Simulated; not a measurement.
# Mg4Pt2Si2, a composed functional: a self-consistent calculation at fixed positions

Program: an electronic-structure code (development build), plane waves with its own PAW datasets. The cell is strained, with displaced atoms. It was generated, and needn't be a real material.

## Input

Lengths are in Å, energies in eV and positions fractional. Keys for the starting density, mixing and convergence are left out.

```yaml
crystal:
  lattice:
    - [2.052627, 3.510576, 0.033078]
    - [-2.34233, 3.677836, 0.077725]
    - [-0.089652, 0.128456, 8.56255]
  atoms:
    - { symbol: Mg, position: [0.30883, 0.350485, 0.564568] }
    - { symbol: Mg, position: [0.655366, 0.663176, 0.070275] }
    - { symbol: Mg, position: [0.339377, 0.324824, 0.922835] }
    - { symbol: Mg, position: [0.667683, 0.683515, 0.412443] }
    - { symbol: Pt, position: [0.35498, 0.313012, 0.260277] }
    - { symbol: Pt, position: [0.647237, 0.692249, 0.753072] }
    - { symbol: Si, position: [0.95872, 0.002486, 0.249512] }
    - { symbol: Si, position: [0.986557, 0.022753, 0.763267] }
kpoints:
  mp_grid: { grid: [4, 3, 1], shift: [0, 0, 0] }
magnetization:
  spin_polarized: false
scf:
  occupations: { method: fermi_dirac, width: 0.029 }
hamiltonian:
  pseudopotentials: { kind: paw }
  xc: { exchange: pbe, correlation: pbe, exx: { coeff: 0.377 } }
basis:
  ecutwfc: 420
```

## Result

The hybrid ran on the mesh above. Its free energy and density were then corrected to a 5×5×2 mesh, by adding the change that a PBE run showed between the two meshes.

- Free energy: -34020.5046 eV per cell, -4252.5631 eV per atom (its zero depends on the PAW datasets)
- Valence electrons: 84
- k-points at the start of the run: 7
- Spin: not polarised

Electrons near each atom are the smooth valence density's integral over a sphere (radii in Å: Mg 1.40, Pt 1.40, Si 1.40). The spheres may overlap, only waves up to 11 Å⁻¹ are summed, and the values aren't ionic charges.

| Atom | Electrons |
|---|---|
| Mg 1 | 9.09 |
| Mg 2 | 9.08 |
| Mg 3 | 9.12 |
| Mg 4 | 9.18 |
| Pt 5 | 17.36 |
| Pt 6 | 17.25 |
| Si 7 | 3.65 |
| Si 8 | 3.48 |

Long-wave Fourier components of the smooth valence density, as the integral over the cell of the density times exp(-iG·r), in electrons:

| h k l | d, Å | Re | Im |
|---|---|---|---|
| 0 0 1 | 8.558 | -0.32 | -0.82 |
| 0 0 2 | 4.279 | -13.0 | 4.50 |
| 0 1 0 | 3.877 | -21.6 | 0.42 |
| 1 0 0 | 3.617 | -27.2 | 0.06 |
| 1 1 0 | 3.585 | -25.5 | 0.50 |
| 0 1 1 | 3.575 | -10.6 | 0.82 |
| 0 1 -1 | 3.489 | 11.3 | 0.28 |
| 1 1 1 | 3.342 | 11.1 | -2.21 |
| 1 0 -1 | 3.333 | 5.83 | 0.69 |
| 1 0 1 | 3.331 | -8.22 | 2.65 |
| 1 1 -1 | 3.273 | -7.55 | -1.77 |
| 0 1 2 | 2.921 | -1.44 | -0.64 |
| 0 0 3 | 2.853 | 1.81 | -0.38 |
| 0 1 -2 | 2.828 | -3.11 | -0.90 |

This state isn't known to be the ground state.
